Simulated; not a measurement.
# TbAl2Sb2, PBE: a self-consistent calculation at fixed positions

Program: an electronic-structure code (development build), plane waves with its own PAW datasets. The cell is a known structure type with other elements put in, then strained and with its atoms displaced. It was generated, and needn't be a real material.

## Input

Lengths are in Å, energies in eV and positions fractional. Keys for the starting density, mixing and convergence are left out.

```yaml
crystal:
  lattice:
    - [4.514377, -0.070364, 0.113612]
    - [-2.318126, 4.001398, -0.032865]
    - [0.178568, 0.04345, 6.958844]
  atoms:
    - { symbol: Tb, position: [0.990759, 0.00842, 0.00889] }
    - { symbol: Al, position: [0.329629, 0.667001, 0.627983] }
    - { symbol: Al, position: [0.650044, 0.334982, 0.344978] }
    - { symbol: Sb, position: [0.343544, 0.676198, 0.260164] }
    - { symbol: Sb, position: [0.682406, 0.348398, 0.739861] }
kpoints:
  mp_grid: { grid: [5, 5, 3], shift: [0.0, 0.0, 0.5] }
magnetization:
  spin_polarized: false
scf:
  occupations: { method: fermi_dirac }
  lower_state_search: "off"
hamiltonian:
  pseudopotentials: { kind: paw }
  xc: pbe
basis:
  ecutwfc: 420
```

## Result

- Free energy: -23983.7795 eV per cell, -4796.7559 eV per atom (its zero depends on the PAW datasets)
- Energy extrapolated to zero smearing: -23983.3622 eV per cell
- Valence electrons: 55
- k-points at the start of the run: 38
- Spin: not polarised

Electrons near each atom are the smooth valence density's integral over a sphere (radii in Å: Tb 1.40, Al 1.40, Sb 1.40). The spheres may overlap, only waves up to 11 Å⁻¹ are summed, and the values aren't ionic charges.

| Atom | Electrons |
|---|---|
| Tb 1 | 16.92 |
| Al 2 | 2.11 |
| Al 3 | 2.09 |
| Sb 4 | 13.39 |
| Sb 5 | 13.30 |

Long-wave Fourier components of the smooth valence density, as its integral over the cell times exp(-iG·r), in electrons:

| h k l | d, Å | Re | Im |
|---|---|---|---|
| 0 0 1 | 6.952 | 12.4 | -1.19 |
| 1 -1 0 | 3.973 | 1.99 | 1.52 |
| 0 1 0 | 3.965 | 1.66 | 0.12 |
| 1 0 0 | 3.867 | 2.26 | 1.60 |
| 1 -1 1 | 3.508 | 30.3 | 0.52 |
| 0 0 2 | 3.476 | -7.25 | -1.52 |
| 0 1 1 | 3.464 | 29.8 | -2.83 |
| 1 0 1 | 3.454 | -2.23 | 1.65 |
| 0 1 -1 | 3.424 | -1.86 | 1.16 |
| 1 -1 -1 | 3.394 | -2.30 | 2.17 |
| 1 0 -1 | 3.309 | 29.2 | 0.03 |
| 1 -1 2 | 2.667 | 17.2 | 0.06 |
| 1 0 2 | 2.652 | 19.7 | -1.44 |
| 0 1 2 | 2.631 | 17.0 | -2.14 |

This state isn't known to be the ground state.
